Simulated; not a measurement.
# NaNi4As3, a composed functional: a self-consistent calculation at fixed positions

Program: an electronic-structure code (development build), plane waves with its own PAW datasets. The cell is a known structure type with other elements put in, then strained and with its atoms displaced. It was generated, and needn't be a real material.

## Input

Lengths are in Å, energies in eV and positions fractional. Keys for the starting density, mixing and convergence are left out.

```yaml
crystal:
  lattice:
    - [2.011856, 3.455362, -0.00392]
    - [-2.041322, 3.472374, 0.001155]
    - [-0.003512, -2.313438, 10.432287]
  atoms:
    - { symbol: Na, position: [0.450336, 0.57495, 0.505205] }
    - { symbol: Ni, position: [0.081363, 0.085601, 0.272424] }
    - { symbol: Ni, position: [0.948978, 0.896592, 0.737414] }
    - { symbol: Ni, position: [0.286297, 0.327156, 0.906269] }
    - { symbol: Ni, position: [0.757139, 0.675409, 0.110278] }
    - { symbol: As, position: [0.225977, 0.232315, 0.67607] }
    - { symbol: As, position: [0.781644, 0.791594, 0.320526] }
    - { symbol: As, position: [0.040999, 0.026006, 0.010509] }
kpoints:
  mp_grid: { grid: [5, 5, 2], shift: [0.5, 0.0, 0.5] }
magnetization:
  spin_polarized: false
scf:
  occupations: { method: fermi_dirac, width: 0.0383 }
  lower_state_search: "off"
hamiltonian:
  pseudopotentials: { kind: paw }
  xc: { exchange: r2scan, correlation: pbesol }
basis:
  ecutwfc: 500
```

## Result

- Free energy: -39500.3067 eV per cell, -4937.5383 eV per atom (its zero depends on the PAW datasets)
- Energy extrapolated to zero smearing: -39500.2866 eV per cell
- Valence electrons: 126
- k-points at the start of the run: 25
- Spin: not polarised

Electrons near each atom are the smooth valence density's integral over a sphere (radii in Å: Na 1.40, Ni 1.38, As 1.40). The spheres may overlap, only waves up to 11 Å⁻¹ are summed, and the values aren't ionic charges.

| Atom | Electrons |
|---|---|
| Na 1 | 8.31 |
| Ni 2 | 17.60 |
| Ni 3 | 17.48 |
| Ni 4 | 17.42 |
| Ni 5 | 17.61 |
| As 6 | 14.21 |
| As 7 | 14.40 |
| As 8 | 14.12 |

Long-wave Fourier components of the smooth valence density, as its integral over the cell times exp(-iG·r), in electrons:

| h k l | d, Å | Re | Im |
|---|---|---|---|
| 0 0 1 | 10.431 | 17.3 | -2.14 |
| 0 0 2 | 5.216 | -17.7 | -1.56 |
| 0 1 0 | 3.490 | 19.3 | 2.58 |
| 0 0 3 | 3.477 | 24.7 | -0.08 |
| 1 0 0 | 3.463 | 31.5 | -7.21 |
| 1 1 -1 | 3.443 | 17.7 | -2.36 |
| 0 1 -1 | 3.425 | -16.4 | -2.22 |
| 1 0 -1 | 3.404 | -14.3 | 2.10 |
| 1 1 0 | 3.381 | -12.1 | -0.65 |
| 0 1 1 | 3.206 | 19.3 | -7.52 |
| 1 0 1 | 3.181 | 33.7 | -2.61 |
| 1 1 -2 | 3.168 | 22.3 | -6.48 |
| 0 1 -2 | 3.060 | -34.8 | -4.59 |
| 1 0 -2 | 3.049 | -36.3 | -2.62 |

This state isn't known to be the ground state.
